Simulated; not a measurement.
# ClBi2O4Yb, PBE: a self-consistent calculation at fixed positions

Program: an electronic-structure code (development build), plane waves with its own PAW datasets. The cell is strained, with displaced atoms. It was generated, and needn't be a real material.

## Input

Lengths are in Å, energies in eV and positions fractional. Keys for the starting density, mixing and convergence are left out.

```yaml
crystal:
  lattice:
    - [3.949548, 0.010077, 0.045635]
    - [0.010077, 3.789363, -0.101638]
    - [0.105601, -0.235194, 8.729686]
  atoms:
    - { symbol: Cl, position: [0.999486, 0.997083, 0.503403] }
    - { symbol: Bi, position: [0.515876, 0.50582, 0.714902] }
    - { symbol: Bi, position: [0.501776, 0.515554, 0.266046] }
    - { symbol: O, position: [0.508984, 0.018288, 0.860232] }
    - { symbol: O, position: [0.99834, 0.503296, 0.848981] }
    - { symbol: O, position: [0.488886, 0.002979, 0.146018] }
    - { symbol: O, position: [0.992105, 0.487756, 0.153178] }
    - { symbol: Yb, position: [0.991765, 0.997395, 0.994071] }
kpoints:
  mp_grid: { grid: [5, 5, 2], shift: [0.5, 0.0, 0.5] }
magnetization:
  spin_polarized: true
scf:
  occupations: { method: fermi_dirac }
hamiltonian:
  pseudopotentials: { kind: paw }
  xc: pbe
basis:
  ecutwfc: 420
```

## Result

- Free energy: -41941.6538 eV per cell, -5242.7067 eV per atom (its zero depends on the PAW datasets)
- Energy extrapolated to zero smearing: -41941.5851 eV per cell
- Valence electrons: 85
- k-points at the start of the run: 25
- Spin: collinear
- Total spin moment of the cell: about 1.0 μB

Electrons near each atom are the smooth valence density's integral over a sphere (radii in Å: Cl 1.28, Bi 1.40, O 0.95, Yb 1.40). The spheres may overlap, only waves up to 11 Å⁻¹ are summed, and the values aren't ionic charges. The spin moments are the program's own, from other spheres that don't overlap.

| Atom | Electrons | Spin moment, μB |
|---|---|---|
| Cl 1 | 6.19 | 0.00 |
| Bi 2 | 12.66 | 0.00 |
| Bi 3 | 12.84 | 0.00 |
| O 4 | 5.69 | 0.04 |
| O 5 | 5.69 | 0.05 |
| O 6 | 5.73 | 0.04 |
| O 7 | 5.72 | 0.04 |
| Yb 8 | 22.15 | 0.81 |

Long-wave Fourier components of the smooth valence density, as its integral over the cell times exp(-iG·r), in electrons:

| h k l | d, Å | Re | Im |
|---|---|---|---|
| 0 0 1 | 8.718 | 25.8 | 0.52 |
| 0 0 2 | 4.359 | -1.30 | -0.98 |
| 1 0 0 | 3.949 | 3.84 | 2.31 |
| 0 1 0 | 3.785 | 3.88 | 0.71 |
| 1 0 1 | 3.630 | 15.1 | 1.94 |
| 1 0 -1 | 3.565 | 17.3 | -0.23 |
| 0 1 -1 | 3.542 | 16.5 | -1.32 |
| 0 1 1 | 3.406 | 17.3 | 0.25 |
| 1 0 2 | 2.962 | 33.0 | 2.74 |
| 0 1 -2 | 2.937 | 34.9 | -3.20 |
| 0 0 3 | 2.906 | 3.07 | 3.94 |
| 1 0 -2 | 2.892 | 32.6 | -2.62 |
| 0 1 2 | 2.785 | 33.2 | 2.21 |
| 1 1 0 | 2.741 | 15.6 | -0.60 |

This state isn't known to be the ground state.
